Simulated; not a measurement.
# Ni6Gd2B4, PBE +U: a self-consistent calculation at fixed positions

Program: an electronic-structure code (development build), plane waves with its own PAW datasets. The cell is a known structure type with other elements put in, at an estimated volume. It was generated, and needn't be a real material.

## Input

Lengths are in Å, energies in eV and positions fractional. Keys for the starting density, mixing and convergence are left out.

```yaml
crystal:
  lattice:
    - [2.5544878, 4.42450083, 0.0]
    - [-2.5544878, 4.42450083, 0.0]
    - [0.0, 0.0, 6.0976472]
  atoms:
    - { symbol: Ni, position: [0.5, 0.5, 0.25] }
    - { symbol: Ni, position: [0.5, 0.5, 0.75] }
    - { symbol: Ni, position: [0.5, 0.0, 0.25] }
    - { symbol: Ni, position: [0.5, 0.0, 0.75] }
    - { symbol: Ni, position: [0.0, 0.5, 0.25] }
    - { symbol: Ni, position: [0.0, 0.5, 0.75] }
    - { symbol: Gd, position: [0.0, 0.0, 0.0] }
    - { symbol: Gd, position: [0.0, 0.0, 0.5] }
    - { symbol: B, position: [0.3333, 0.3334, 0.0] }
    - { symbol: B, position: [0.3333, 0.3334, 0.5] }
    - { symbol: B, position: [0.6666, 0.6667, 0.0] }
    - { symbol: B, position: [0.6666, 0.6667, 0.5] }
kpoints:
  mp_grid: { grid: [4, 4, 3], shift: [0.0, 0.0, 0.5] }
magnetization:
  spin_polarized: true
scf:
  occupations: { method: fermi_dirac, width: 0.054 }
hamiltonian:
  pseudopotentials: { kind: paw }
  xc: pbe
  hubbard: { projectors: atomic, sites: [{ species: Gd, l: f, u_eff: 2.83 }] }
basis:
  ecutwfc: 420
```

## Result

- Free energy: -54331.1598 eV per cell, -4527.5967 eV per atom (its zero depends on the PAW datasets)
- Energy extrapolated to zero smearing: -54331.1211 eV per cell
- Valence electrons: 156
- k-points at the start of the run: 14
- Spin: collinear
- Total spin moment of the cell: about 15.2 μB

Electrons near each atom are the smooth valence density's integral over a sphere (radii in Å: Ni 1.38, Gd 1.40, B 1.15). The spheres may overlap, only waves up to 11 Å⁻¹ are summed, and the values aren't ionic charges. The spin moments are the program's own, from other spheres that don't overlap.

| Atom | Electrons | Spin moment, μB |
|---|---|---|
| Ni 1 | 18.15 | 0.05 |
| Ni 2 | 18.15 | 0.05 |
| Ni 3 | 18.15 | 0.05 |
| Ni 4 | 18.15 | 0.05 |
| Ni 5 | 18.15 | 0.05 |
| Ni 6 | 18.15 | 0.05 |
| Gd 7 | 15.81 | 7.16 |
| Gd 8 | 15.81 | 7.16 |
| B 9 | 2.83 | -0.01 |
| B 10 | 2.83 | -0.01 |
| B 11 | 2.83 | -0.01 |
| B 12 | 2.83 | -0.01 |

Long-wave Fourier components of the smooth valence density, as its integral over the cell times exp(-iG·r), in electrons:

| h k l | d, Å | Re | Im |
|---|---|---|---|
| 0 1 0 | 4.425 | -8.42 | 0.00 |
| 1 0 0 | 4.425 | -8.42 | 0.00 |
| 1 1 0 | 4.425 | -8.42 | 0.00 |
| 0 0 2 | 3.049 | -55.6 | 0.00 |
| 1 -1 0 | 2.554 | -3.31 | 0.00 |
| 1 2 0 | 2.554 | -3.31 | 0.00 |
| 2 1 0 | 2.554 | -3.31 | 0.00 |
| 0 1 2 | 2.510 | 40.1 | 0.00 |
| 0 1 -2 | 2.510 | 40.1 | 0.00 |
| 1 0 2 | 2.510 | 40.1 | 0.00 |
| 1 0 -2 | 2.510 | 40.1 | 0.00 |
| 1 1 2 | 2.510 | 40.1 | 0.00 |
| 1 1 -2 | 2.510 | 40.1 | 0.00 |
| 0 2 0 | 2.212 | 81.3 | 0.00 |

This state isn't known to be the ground state.
